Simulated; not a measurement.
# KCd4Cu3, r2SCAN: a self-consistent calculation at fixed positions

Program: an electronic-structure code (development build), plane waves with its own PAW datasets. The cell is a known structure type with other elements put in, then strained and with its atoms displaced. It was generated, and needn't be a real material.

## Input

Lengths are in Å, energies in eV and positions fractional. Keys for the starting density, mixing and convergence are left out.

```yaml
crystal:
  lattice:
    - [2.206096, 3.817538, -0.010224]
    - [-2.184387, 3.805004, -0.00579]
    - [-0.018413, -2.564149, 11.179744]
  atoms:
    - { symbol: K, position: [0.523902, 0.474509, 0.493752] }
    - { symbol: Cd, position: [0.112767, 0.087153, 0.289489] }
    - { symbol: Cd, position: [0.923204, 0.891277, 0.715614] }
    - { symbol: Cd, position: [0.331348, 0.26359, 0.898812] }
    - { symbol: Cd, position: [0.684336, 0.712699, 0.099726] }
    - { symbol: Cu, position: [0.23465, 0.223931, 0.657666] }
    - { symbol: Cu, position: [0.76418, 0.793038, 0.332212] }
    - { symbol: Cu, position: [0.031657, 0.009351, 0.005629] }
kpoints:
  mp_grid: { grid: [5, 5, 2], shift: [0.5, 0.5, 0.5] }
magnetization:
  spin_polarized: false
scf:
  occupations: { method: gaussian, width: 0.0308 }
  lower_state_search: "off"
hamiltonian:
  pseudopotentials: { kind: paw }
  xc: r2scan
basis:
  ecutwfc: 500
```

## Result

- Free energy: -54506.1322 eV per cell, -6813.2665 eV per atom (its zero depends on the PAW datasets)
- Energy extrapolated to zero smearing: -54506.1313 eV per cell
- Valence electrons: 146
- k-points at the start of the run: 25
- Spin: not polarised

Electrons near each atom are the smooth valence density's integral over a sphere (radii in Å: K 1.40, Cd 1.40, Cu 1.40). The spheres may overlap, only waves up to 11 Å⁻¹ are summed, and the values aren't ionic charges.

| Atom | Electrons |
|---|---|
| K 1 | 7.94 |
| Cd 2 | 18.82 |
| Cd 3 | 18.79 |
| Cd 4 | 18.66 |
| Cd 5 | 18.70 |
| Cu 6 | 18.43 |
| Cu 7 | 18.51 |
| Cu 8 | 18.37 |

Long-wave Fourier components of the smooth valence density, as its integral over the cell times exp(-iG·r), in electrons:

| h k l | d, Å | Re | Im |
|---|---|---|---|
| 0 0 1 | 11.174 | 13.0 | -1.32 |
| 0 0 2 | 5.587 | -12.0 | -0.57 |
| 1 1 -1 | 3.789 | 32.9 | -4.91 |
| 1 0 0 | 3.788 | 24.2 | -4.45 |
| 0 1 0 | 3.771 | 36.9 | -0.93 |
| 0 0 3 | 3.725 | 51.3 | -0.44 |
| 1 0 -1 | 3.722 | -23.2 | -2.52 |
| 1 1 0 | 3.713 | -22.9 | -3.60 |
| 0 1 -1 | 3.702 | -18.4 | 2.33 |
| 1 1 -2 | 3.475 | 30.0 | -5.34 |
| 1 0 1 | 3.466 | 28.9 | -0.76 |
| 0 1 1 | 3.457 | 34.5 | -0.94 |
| 1 0 -2 | 3.321 | -21.2 | 1.70 |
| 1 1 1 | 3.307 | -24.8 | -4.21 |

This state isn't known to be the ground state.
